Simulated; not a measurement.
# Y3F9, BLYP: a self-consistent calculation at fixed positions

Program: an electronic-structure code (development build), plane waves with its own PAW datasets. The cell matches entry 1011296 of the Crystallography Open Database, at 1.019 times its volume per atom.

## Input

Lengths are in Å, energies in eV and positions fractional. Keys for the starting density, mixing and convergence are left out.

```yaml
crystal:
  lattice:
    - [5.68026734, 0.0, 0.0]
    - [0.0, 5.68026734, 0.0]
    - [0.0, 0.0, 5.68026734]
  atoms:
    - { symbol: "Y", position: [0.5, 0.5, 0.0] }
    - { symbol: "Y", position: [0.0, 0.5, 0.5] }
    - { symbol: "Y", position: [0.5, 0.0, 0.5] }
    - { symbol: F, position: [0.5, 0.5, 0.5] }
    - { symbol: F, position: [0.25, 0.25, 0.25] }
    - { symbol: F, position: [0.75, 0.25, 0.25] }
    - { symbol: F, position: [0.75, 0.75, 0.25] }
    - { symbol: F, position: [0.25, 0.75, 0.25] }
    - { symbol: F, position: [0.25, 0.75, 0.75] }
    - { symbol: F, position: [0.75, 0.75, 0.75] }
    - { symbol: F, position: [0.75, 0.25, 0.75] }
    - { symbol: F, position: [0.25, 0.25, 0.75] }
kpoints:
  mp_grid: { grid: [3, 3, 3], shift: [0.0, 0.0, 0.0] }
magnetization:
  spin_polarized: false
scf:
  occupations: { method: fermi_dirac }
  lower_state_search: "off"
hamiltonian:
  pseudopotentials: { kind: paw }
  xc: blyp
basis:
  ecutwfc: 420
```

## Result

- Free energy: -18903.5030 eV per cell, -1575.2919 eV per atom (its zero depends on the PAW datasets)
- Energy extrapolated to zero smearing: -18903.5030 eV per cell
- Valence electrons: 96
- k-points at the start of the run: 4
- Spin: not polarised

Electrons near each atom are the smooth valence density's integral over a sphere (radii in Å: Y 1.40, F 0.96). The spheres may overlap, only waves up to 11 Å⁻¹ are summed, and the values aren't ionic charges.

| Atom | Electrons |
|---|---|
| Y 1 | 8.52 |
| Y 2 | 8.52 |
| Y 3 | 8.52 |
| F 4 | 6.72 |
| F 5 | 6.70 |
| F 6 | 6.70 |
| F 7 | 6.70 |
| F 8 | 6.70 |
| F 9 | 6.70 |
| F 10 | 6.70 |
| F 11 | 6.70 |
| F 12 | 6.70 |

Long-wave Fourier components of the smooth valence density, as the integral over the cell of the density times exp(-iG·r), in electrons:

| h k l | d, Å | Re | Im |
|---|---|---|---|
| 0 0 1 | 5.680 | -14.9 | 0.00 |
| 0 1 0 | 5.680 | -14.9 | 0.00 |
| 1 0 0 | 5.680 | -14.9 | 0.00 |
| 0 1 1 | 4.017 | -0.21 | 0.00 |
| 0 1 -1 | 4.017 | -0.21 | 0.00 |
| 1 0 1 | 4.017 | -0.21 | 0.00 |
| 1 0 -1 | 4.017 | -0.21 | 0.00 |
| 1 1 0 | 4.017 | -0.21 | 0.00 |
| 1 -1 0 | 4.017 | -0.21 | 0.00 |
| 1 1 1 | 3.280 | 11.3 | 0.00 |
| 1 1 -1 | 3.280 | 11.3 | 0.00 |
| 1 -1 1 | 3.280 | 11.3 | 0.00 |
| 1 -1 -1 | 3.280 | 11.3 | 0.00 |
| 0 0 2 | 2.840 | -22.9 | 0.00 |

This state isn't known to be the ground state.
